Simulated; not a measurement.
# Tm4In4, r2SCAN +U: a self-consistent calculation at fixed positions

Program: an electronic-structure code (development build), plane waves with its own PAW datasets. The cell is a known structure type with other elements put in, then strained and with its atoms displaced. It was generated, and needn't be a real material.

## Input

Lengths are in Å, energies in eV and positions fractional. Keys for the starting density, mixing and convergence are left out.

```yaml
crystal:
  lattice:
    - [5.822098, -0.055245, -0.077718]
    - [0.53746, 6.546762, 0.300163]
    - [1.140479, 2.733316, 5.781296]
  atoms:
    - { symbol: Tm, position: [0.225602, 0.156667, 0.067054] }
    - { symbol: Tm, position: [0.764269, 0.849674, 0.913725] }
    - { symbol: Tm, position: [0.665196, 0.310516, 0.337117] }
    - { symbol: Tm, position: [0.324312, 0.698836, 0.658136] }
    - { symbol: In, position: [0.150652, 0.24748, 0.56454] }
    - { symbol: In, position: [0.875756, 0.747502, 0.424301] }
    - { symbol: In, position: [0.206948, 0.613331, 0.186836] }
    - { symbol: In, position: [0.79595, 0.393225, 0.809457] }
kpoints:
  mp_grid: { grid: [3, 3, 3], shift: [0.5, 0.5, 0.5] }
magnetization:
  spin_polarized: false
scf:
  occupations: { method: cold, width: 0.1225 }
hamiltonian:
  pseudopotentials: { kind: paw }
  xc: r2scan
  hubbard:
    projectors: all-electron-ortho-atomic
    sites: [{ species: Tm, l: f, u_eff: 2.73 }]
basis:
  ecutwfc: 500
```

## Result

- Free energy: -74133.3892 eV per cell, -9266.6736 eV per atom (its zero depends on the PAW datasets)
- Energy extrapolated to zero smearing: -74133.3578 eV per cell
- Valence electrons: 144
- k-points at the start of the run: 14
- Spin: not polarised

Electrons near each atom are the smooth valence density's integral over a sphere (radii in Å: Tm 1.40, In 1.40). The spheres may overlap, only waves up to 11 Å⁻¹ are summed, and the values aren't ionic charges.

| Atom | Electrons |
|---|---|
| Tm 1 | 20.85 |
| Tm 2 | 20.84 |
| Tm 3 | 20.84 |
| Tm 4 | 20.84 |
| In 5 | 11.73 |
| In 6 | 11.78 |
| In 7 | 11.79 |
| In 8 | 11.74 |

Eigenvalues of the Hubbard occupation matrices (for one spin):

- Tm 1 4f: 0.38 0.99 0.99 1.00 1.00 1.00 1.00
- Tm 2 4f: 0.39 0.99 0.99 1.00 1.00 1.00 1.00
- Tm 3 4f: 0.38 0.99 0.99 1.00 1.00 1.00 1.00
- Tm 4 4f: 0.38 0.99 1.00 1.00 1.00 1.00 1.00

Long-wave Fourier components of the smooth valence density, as its integral over the cell times exp(-iG·r), in electrons:

| h k l | d, Å | Re | Im |
|---|---|---|---|
| 0 1 0 | 5.790 | -7.86 | 0.29 |
| 1 0 0 | 5.748 | 5.86 | -1.73 |
| 0 0 1 | 5.661 | 2.64 | 1.24 |
| 0 1 1 | 5.558 | -3.68 | 0.97 |
| 1 0 1 | 4.357 | 3.58 | 0.80 |
| 1 1 1 | 4.299 | -12.5 | -3.85 |
| 1 -1 0 | 4.089 | 7.02 | -1.44 |
| 1 1 0 | 4.070 | 2.22 | 0.55 |
| 1 0 -1 | 3.772 | 4.42 | 0.69 |
| 1 -1 -1 | 3.749 | 47.3 | 2.36 |
| 0 1 -1 | 3.339 | 40.1 | -3.19 |
| 0 2 1 | 3.276 | 7.98 | -0.51 |
| 0 1 2 | 3.205 | 24.8 | -2.15 |
| 1 1 2 | 3.011 | -57.7 | -4.74 |

This state isn't known to be the ground state.
